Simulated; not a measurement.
# Tm2Sn2Nd2, a composed functional: a self-consistent calculation at fixed positions

Program: an electronic-structure code (development build), plane waves with its own PAW datasets. The cell is a known structure type with other elements put in, at an estimated volume. It was generated, and needn't be a real material.

## Input

Lengths are in Å, energies in eV and positions fractional. Keys for the starting density, mixing and convergence are left out.

```yaml
crystal:
  lattice:
    - [4.46818607, 0.0, 0.0]
    - [0.0, 4.46818607, 0.0]
    - [0.0, 0.0, 8.51890665]
  atoms:
    - { symbol: Tm, position: [0.75, 0.25, 0.0] }
    - { symbol: Tm, position: [0.25, 0.75, 0.0] }
    - { symbol: Sn, position: [0.25, 0.25, 0.225] }
    - { symbol: Sn, position: [0.75, 0.75, 0.775] }
    - { symbol: Nd, position: [0.25, 0.25, 0.652] }
    - { symbol: Nd, position: [0.75, 0.75, 0.348] }
kpoints:
  mp_grid: { grid: [4, 4, 2], shift: [0.0, 0.0, 0.0] }
magnetization:
  spin_polarized: false
scf:
  occupations: { method: cold, width: 0.0134 }
  lower_state_search: "off"
hamiltonian:
  pseudopotentials: { kind: paw }
  xc: { exchange: { rpbe: 0.32, pbe: 0.68 }, correlation: lyp }
basis:
  ecutwfc: 420
```

## Result

- Free energy: -52509.2721 eV per cell, -8751.5453 eV per atom (its zero depends on the PAW datasets)
- Energy extrapolated to zero smearing: -52509.2716 eV per cell
- Valence electrons: 102
- k-points at the start of the run: 12
- Spin: not polarised

Electrons near each atom are the smooth valence density's integral over a sphere (radii in Å: Tm 1.40, Sn 1.40, Nd 1.40). The spheres may overlap, only waves up to 11 Å⁻¹ are summed, and the values aren't ionic charges.

| Atom | Electrons |
|---|---|
| Tm 1 | 21.14 |
| Tm 2 | 21.14 |
| Sn 3 | 12.57 |
| Sn 4 | 12.57 |
| Nd 5 | 11.49 |
| Nd 6 | 11.49 |

Long-wave Fourier components of the smooth valence density, as its integral over the cell times exp(-iG·r), in electrons:

| h k l | d, Å | Re | Im |
|---|---|---|---|
| 0 0 1 | 8.519 | 33.0 | 0.00 |
| 0 0 2 | 4.260 | 10.9 | 0.00 |
| 0 1 1 | 3.957 | -5.75 | 0.00 |
| 0 1 -1 | 3.957 | 5.75 | 0.00 |
| 1 0 1 | 3.957 | -5.75 | 0.00 |
| 1 0 -1 | 3.957 | 5.75 | 0.00 |
| 1 1 0 | 3.159 | 1.44 | 0.00 |
| 1 -1 0 | 3.159 | -1.44 | 0.00 |
| 0 1 2 | 3.083 | -18.0 | 0.00 |
| 0 1 -2 | 3.083 | 18.0 | 0.00 |
| 1 0 2 | 3.083 | -18.0 | 0.00 |
| 1 0 -2 | 3.083 | 18.0 | 0.00 |
| 1 1 1 | 2.962 | 36.2 | 0.00 |
| 1 1 -1 | 2.962 | 36.2 | 0.00 |

A later search on this cell and these settings reached a state 6.1 meV per atom lower, so the state above isn't the ground state.
